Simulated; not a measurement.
# Co2C2O6, PBEsol +U: a self-consistent calculation at fixed positions

Program: an electronic-structure code (development build), plane waves with its own PAW datasets. The cell matches entry 1548825 of the Crystallography Open Database, at 1.000 times its volume per atom.

## Input

Lengths are in Å, energies in eV and positions fractional. Keys for the starting density, mixing and convergence are left out.

```yaml
crystal:
  lattice:
    - [4.661535, 0.0, 0.0]
    - [-2.330768, 4.037011, 0.0]
    - [0.0, -2.691337, 4.987387]
  atoms:
    - { symbol: Co, position: [0.0, 0.0, 0.0], spin: 3.0 }
    - { symbol: Co, position: [0.5, 0.0, 0.5], spin: -3.0 }
    - { symbol: C, position: [0.25, 0.5, 0.75], spin: 0.0 }
    - { symbol: C, position: [0.75, 0.5, 0.25], spin: 0.0 }
    - { symbol: O, position: [0.9734, 0.2234, 0.75], spin: 0.0 }
    - { symbol: O, position: [0.5266, 0.5, 0.75], spin: 0.0 }
    - { symbol: O, position: [0.25, 0.7766, 0.75], spin: 0.0 }
    - { symbol: O, position: [0.0266, 0.7766, 0.25], spin: 0.0 }
    - { symbol: O, position: [0.4734, 0.5, 0.25], spin: 0.0 }
    - { symbol: O, position: [0.75, 0.2234, 0.25], spin: 0.0 }
kpoints:
  mp_grid: { grid: [5, 5, 4], shift: [0.0, 0.0, 0.5] }
magnetization:
  spin_polarized: true
scf:
  occupations: { method: fermi_dirac }
hamiltonian:
  pseudopotentials: { kind: paw }
  xc: pbesol
  hubbard:
    projectors: all-electron-ortho-atomic
    sites:
      - { species: Co, l: d, u_eff: 1.56 }
      - { species: O, l: p, u_eff: 0.0 }
    v: [{ species: [Co, O], l: [d, p], v: 1.2, r_cut: 2.531 }]
basis:
  ecutwfc: 420
```

## Result

- Free energy: -14040.2562 eV per cell, -1404.0256 eV per atom (its zero depends on the PAW datasets)
- Energy extrapolated to zero smearing: -14040.2559 eV per cell
- Valence electrons: 78
- k-points at the start of the run: 50
- Spin: collinear
- Total spin moment of the cell: about 0.0 μB

Electrons near each atom are the smooth valence density's integral over a sphere (radii in Å: Co 1.39, C 1.06, O 0.95). The spheres may overlap, only waves up to 11 Å⁻¹ are summed, and the values aren't ionic charges. The spin moments are the program's own, from other spheres that don't overlap.

| Atom | Electrons | Spin moment, μB |
|---|---|---|
| Co 1 | 16.40 | 2.48 |
| Co 2 | 16.40 | -2.48 |
| C 3 | 5.89 | 0.00 |
| C 4 | 5.89 | 0.00 |
| O 5 | 5.95 | 0.00 |
| O 6 | 5.95 | 0.00 |
| O 7 | 5.95 | 0.00 |
| O 8 | 5.95 | 0.00 |
| O 9 | 5.95 | 0.00 |
| O 10 | 5.95 | 0.00 |

Long-wave Fourier components of the smooth valence density, as its integral over the cell times exp(-iG·r), in electrons:

| h k l | d, Å | Re | Im |
|---|---|---|---|
| 0 1 0 | 3.553 | 15.6 | 0.00 |
| 1 0 -1 | 3.553 | 15.6 | 0.00 |
| 1 -1 1 | 3.553 | 15.6 | 0.00 |
| 1 -1 -1 | 2.744 | 32.9 | 0.00 |
| 0 1 -2 | 2.744 | 32.9 | 0.00 |
| 1 0 1 | 2.744 | 32.9 | 0.00 |
| 0 0 2 | 2.494 | -3.78 | 0.00 |
| 1 1 -1 | 2.331 | 15.0 | 0.00 |
| 1 -2 1 | 2.331 | 15.0 | 0.00 |
| 2 -1 0 | 2.331 | 15.0 | 0.00 |
| 1 1 0 | 2.112 | 14.8 | 0.00 |
| 1 -2 0 | 2.112 | -14.8 | 0.00 |
| 1 1 -2 | 2.112 | -14.8 | 0.00 |
| 1 -2 2 | 2.112 | 14.8 | 0.00 |

This state isn't known to be the ground state.
